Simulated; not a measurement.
# Ta5P4, a composed functional: a self-consistent calculation at fixed positions

Program: an electronic-structure code (development build), plane waves with its own PAW datasets. The cell is a known structure type with other elements put in, then strained and with its atoms displaced. It was generated, and needn't be a real material.

## Input

Lengths are in Å, energies in eV and positions fractional. Keys for the starting density, mixing and convergence are left out.

```yaml
crystal:
  lattice:
    - [0.099799, -0.015908, 3.330261]
    - [4.692475, -4.639495, 1.830404]
    - [4.714137, 4.760956, -1.545303]
  atoms:
    - { symbol: Ta, position: [0.992031, 0.992846, 0.006461] }
    - { symbol: P, position: [0.295243, 0.761847, 0.338752] }
    - { symbol: P, position: [0.043658, 0.666084, 0.761869] }
    - { symbol: P, position: [0.709477, 0.234769, 0.669387] }
    - { symbol: P, position: [0.957131, 0.337103, 0.232766] }
    - { symbol: Ta, position: [0.375821, 0.927641, 0.683108] }
    - { symbol: Ta, position: [0.299743, 0.330005, 0.931326] }
    - { symbol: Ta, position: [0.630967, 0.066827, 0.324317] }
    - { symbol: Ta, position: [0.686544, 0.663981, 0.065577] }
kpoints:
  mp_grid: { grid: [6, 3, 3], shift: [0.0, 0.5, 0.0] }
magnetization:
  spin_polarized: false
scf:
  occupations: { method: fermi_dirac }
  lower_state_search: "off"
hamiltonian:
  pseudopotentials: { kind: paw }
  xc: { exchange: r2scan, correlation: pbe }
basis:
  ecutwfc: 500
```

## Result

- Free energy: -52754.1150 eV per cell, -5861.5683 eV per atom (its zero depends on the PAW datasets)
- Energy extrapolated to zero smearing: -52754.0682 eV per cell
- Valence electrons: 85
- k-points at the start of the run: 28
- Spin: not polarised

Electrons near each atom are the smooth valence density's integral over a sphere (radii in Å: Ta 1.40, P 1.39). The spheres may overlap, only waves up to 11 Å⁻¹ are summed, and the values aren't ionic charges.

| Atom | Electrons |
|---|---|
| Ta 1 | 11.70 |
| P 2 | 4.92 |
| P 3 | 5.06 |
| P 4 | 4.94 |
| P 5 | 5.03 |
| Ta 6 | 11.52 |
| Ta 7 | 11.54 |
| Ta 8 | 11.48 |
| Ta 9 | 11.56 |

Long-wave Fourier components of the smooth valence density, as its integral over the cell times exp(-iG·r), in electrons:

| h k l | d, Å | Re | Im |
|---|---|---|---|
| 0 0 1 | 6.726 | 18.6 | 0.09 |
| 0 1 0 | 6.552 | 16.7 | 0.69 |
| 0 1 1 | 4.696 | -7.58 | -0.04 |
| 0 1 -1 | 4.691 | -6.58 | 0.32 |
| 0 0 2 | 3.363 | 1.49 | -0.02 |
| 0 2 0 | 3.276 | 3.13 | 0.69 |
| 1 1 0 | 3.196 | -3.90 | 0.12 |
| 1 1 -1 | 3.145 | -3.79 | 0.44 |
| 1 0 0 | 3.124 | -4.86 | 0.36 |
| 1 0 -1 | 3.077 | -4.59 | 0.34 |
| 0 1 2 | 2.993 | 5.51 | 0.17 |
| 0 1 -2 | 2.991 | -12.8 | 0.16 |
| 0 2 1 | 2.946 | -11.3 | -0.37 |
| 0 2 -1 | 2.944 | 8.54 | 1.32 |

This state isn't known to be the ground state.
